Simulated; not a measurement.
# Cu2Sc2O4, r2SCAN +U: a self-consistent calculation at fixed positions

Program: an electronic-structure code (development build), plane waves with its own PAW datasets. The cell is strained, with displaced atoms. It was generated, and needn't be a real material.

## Input

Lengths are in Å, energies in eV and positions fractional. Keys for the starting density, mixing and convergence are left out.

```yaml
crystal:
  lattice:
    - [1.603698, 2.802782, 0.008029]
    - [-1.584593, 2.791752, -0.004118]
    - [0.043047, 0.008004, 11.354232]
  atoms:
    - { symbol: Cu, position: [0.336298, 0.327375, 0.243396] }
    - { symbol: Cu, position: [0.670154, 0.651853, 0.750449] }
    - { symbol: Sc, position: [0.019626, 0.956479, 0.000492] }
    - { symbol: Sc, position: [0.012209, 0.035639, 0.491057] }
    - { symbol: O, position: [0.363539, 0.293895, 0.093159] }
    - { symbol: O, position: [0.643036, 0.68538, 0.597707] }
    - { symbol: O, position: [0.293441, 0.345249, 0.421295] }
    - { symbol: O, position: [0.663474, 0.635111, 0.921687] }
kpoints:
  mp_grid: { grid: [6, 6, 2], shift: [0.0, 0.0, 0.5] }
magnetization:
  spin_polarized: false
scf:
  occupations: { method: methfessel_paxton, width: 0.0724 }
hamiltonian:
  pseudopotentials: { kind: paw }
  xc: r2scan
  hubbard:
    projectors: all-electron-ortho-atomic
    sites: [{ species: Cu, l: d, u_eff: 6.51 }]
    double_counting: amf
basis:
  ecutwfc: 500
```

## Result

- Free energy: -19827.5549 eV per cell, -2478.4444 eV per atom (its zero depends on the PAW datasets)
- Energy extrapolated to zero smearing: -19827.5549 eV per cell
- Valence electrons: 84
- k-points at the start of the run: 36
- Spin: not polarised

Electrons near each atom are the smooth valence density's integral over a sphere (radii in Å: Cu 1.40, Sc 1.40, O 0.95). The spheres may overlap, only waves up to 11 Å⁻¹ are summed, and the values aren't ionic charges.

| Atom | Electrons |
|---|---|
| Cu 1 | 19.05 |
| Cu 2 | 19.02 |
| Sc 3 | 10.10 |
| Sc 4 | 10.25 |
| O 5 | 5.88 |
| O 6 | 5.80 |
| O 7 | 5.86 |
| O 8 | 5.83 |

Eigenvalues of the Hubbard occupation matrices (for one spin):

- Cu 1 3d: 0.82 0.99 0.99 1.00 1.00
- Cu 2 3d: 0.82 0.99 0.99 1.00 1.00

Long-wave Fourier components of the smooth valence density, as its integral over the cell times exp(-iG·r), in electrons:

| h k l | d, Å | Re | Im |
|---|---|---|---|
| 0 0 1 | 11.354 | 0.93 | -0.43 |
| 0 0 2 | 5.677 | -6.53 | -1.58 |
| 0 0 3 | 3.785 | -1.54 | -1.51 |
| 0 0 4 | 2.838 | 30.4 | 5.60 |
| 1 1 0 | 2.797 | -10.4 | -2.48 |
| 1 0 0 | 2.778 | -11.2 | -1.25 |
| 0 1 0 | 2.762 | -11.4 | -1.20 |
| 1 1 1 | 2.717 | 32.6 | 4.19 |
| 1 1 -1 | 2.715 | -30.8 | 0.98 |
| 1 0 1 | 2.703 | -32.7 | 0.36 |
| 1 0 -1 | 2.694 | 29.7 | 1.05 |
| 0 1 -1 | 2.687 | 30.7 | 4.03 |
| 0 1 1 | 2.680 | -31.3 | -0.71 |
| 1 1 2 | 2.510 | 21.0 | 1.21 |

This state isn't known to be the ground state.
